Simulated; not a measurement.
# Sn2Ca2Sb2, PBE0: a self-consistent calculation at fixed positions

Program: an electronic-structure code (development build), plane waves with its own PAW datasets. The cell is a known structure type with other elements put in, at an estimated volume. It was generated, and needn't be a real material.

## Input

Lengths are in Å, energies in eV and positions fractional. Keys for the starting density, mixing and convergence are left out.

```yaml
crystal:
  lattice:
    - [2.391645, 4.142447, 0.0]
    - [-2.391645, 4.142447, 0.0]
    - [0.0, 0.0, 8.088806]
  atoms:
    - { symbol: Sn, position: [0.3333, 0.3334, 0.25] }
    - { symbol: Sn, position: [0.6666, 0.6667, 0.75] }
    - { symbol: Ca, position: [0.0, 0.0, 0.0] }
    - { symbol: Ca, position: [0.0, 0.0, 0.5] }
    - { symbol: Sb, position: [0.3333, 0.3334, 0.75] }
    - { symbol: Sb, position: [0.6666, 0.6667, 0.25] }
kpoints:
  mp_grid: { grid: [3, 3, 1], shift: [0, 0, 0] }
magnetization:
  spin_polarized: false
scf:
  occupations: { method: fermi_dirac }
hamiltonian:
  pseudopotentials: { kind: paw }
  xc: pbe0
basis:
  ecutwfc: 420
```

## Result

The hybrid ran on the mesh above. Its free energy and density were then corrected to a 4×4×3 mesh, by adding the change that a PBE run showed between the two meshes.

- Free energy: -28668.1793 eV per cell, -4778.0299 eV per atom (its zero depends on the PAW datasets)
- Valence electrons: 78
- k-points at the start of the run: 4
- Spin: not polarised

Electrons near each atom are the smooth valence density's integral over a sphere (radii in Å: Sn 1.40, Ca 1.40, Sb 1.40). The spheres may overlap, only waves up to 11 Å⁻¹ are summed, and the values aren't ionic charges.

| Atom | Electrons |
|---|---|
| Sn 1 | 12.39 |
| Sn 2 | 12.39 |
| Ca 3 | 8.39 |
| Ca 4 | 8.39 |
| Sb 5 | 13.23 |
| Sb 6 | 13.23 |

Long-wave Fourier components of the smooth valence density, as its integral over the cell times exp(-iG·r), in electrons:

| h k l | d, Å | Re | Im |
|---|---|---|---|
| 0 1 0 | 4.142 | -7.51 | 0.01 |
| 1 0 0 | 4.142 | -7.51 | -0.01 |
| 1 1 0 | 4.142 | -7.46 | 0.00 |
| 0 0 2 | 4.044 | -28.1 | 0.00 |
| 0 1 1 | 3.687 | 1.36 | 0.00 |
| 0 1 -1 | 3.687 | -1.36 | 0.00 |
| 1 0 1 | 3.687 | 1.36 | 0.00 |
| 1 0 -1 | 3.687 | -1.36 | 0.00 |
| 1 1 1 | 3.687 | -1.35 | 0.00 |
| 1 1 -1 | 3.687 | 1.35 | 0.00 |
| 0 1 2 | 2.894 | 27.2 | -0.01 |
| 0 1 -2 | 2.894 | 27.2 | -0.01 |
| 1 0 2 | 2.894 | 27.2 | 0.01 |
| 1 0 -2 | 2.894 | 27.2 | 0.01 |

This state isn't known to be the ground state.
